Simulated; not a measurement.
# SrN2C, RPBE: a self-consistent calculation at fixed positions

Program: an electronic-structure code (development build), plane waves with its own PAW datasets. The cell matches entry 2204347 of the Crystallography Open Database, at 1.007 times its volume per atom.

## Input

Lengths are in Å, energies in eV and positions fractional. Keys for the starting density, mixing and convergence are left out.

```yaml
crystal:
  lattice:
    - [1.991428, 3.449252, 0.0]
    - [-1.991428, 3.449252, 0.0]
    - [-1.991428, 1.149747, 5.021504]
  atoms:
    - { symbol: Sr, position: [0.5, 0.0, 0.5001] }
    - { symbol: "N", position: [0.082, 0.836, 0.246] }
    - { symbol: "N", position: [0.918, 0.164, 0.754] }
    - { symbol: C, position: [0.0, 0.0, 0.0] }
kpoints:
  mp_grid: { grid: [5, 6, 4], shift: [0.0, 0.5, 0.0] }
magnetization:
  spin_polarized: false
scf:
  occupations: { method: fermi_dirac }
  lower_state_search: "off"
hamiltonian:
  pseudopotentials: { kind: paw }
  xc: rpbe
basis:
  ecutwfc: 420
```

## Result

- Free energy: -4577.8139 eV per cell, -1144.4535 eV per atom (its zero depends on the PAW datasets)
- Energy extrapolated to zero smearing: -4577.8139 eV per cell
- Valence electrons: 24
- k-points at the start of the run: 60
- Spin: not polarised

Electrons near each atom are the smooth valence density's integral over a sphere (radii in Å: Sr 1.40, N 1.02, C 1.06). The spheres may overlap, only waves up to 11 Å⁻¹ are summed, and the values aren't ionic charges.

| Atom | Electrons |
|---|---|
| Sr 1 | 8.06 |
| N 2 | 5.34 |
| N 3 | 5.34 |
| C 4 | 5.22 |

Long-wave Fourier components of the smooth valence density, as the integral over the cell of the density times exp(-iG·r), in electrons:

| h k l | d, Å | Re | Im |
|---|---|---|---|
| 0 0 1 | 5.021 | -3.90 | 0.00 |
| 0 1 1 | 3.362 | 3.79 | 0.00 |
| 1 0 0 | 3.362 | 3.79 | 0.00 |
| 1 1 0 | 3.362 | 3.79 | 0.00 |
| 0 1 0 | 3.136 | 10.9 | 0.00 |
| 1 0 -1 | 3.136 | 10.9 | 0.00 |
| 1 1 1 | 3.136 | 10.9 | 0.00 |
| 1 0 1 | 2.544 | 2.65 | 0.00 |
| 1 1 -1 | 2.544 | 2.65 | 0.00 |
| 0 1 2 | 2.544 | 2.65 | 0.00 |
| 0 0 2 | 2.511 | -0.56 | 0.00 |
| 0 1 -1 | 2.269 | -6.06 | 0.00 |
| 1 0 -2 | 2.269 | -6.06 | 0.00 |
| 1 1 2 | 2.269 | -6.06 | 0.00 |

This state isn't known to be the ground state.
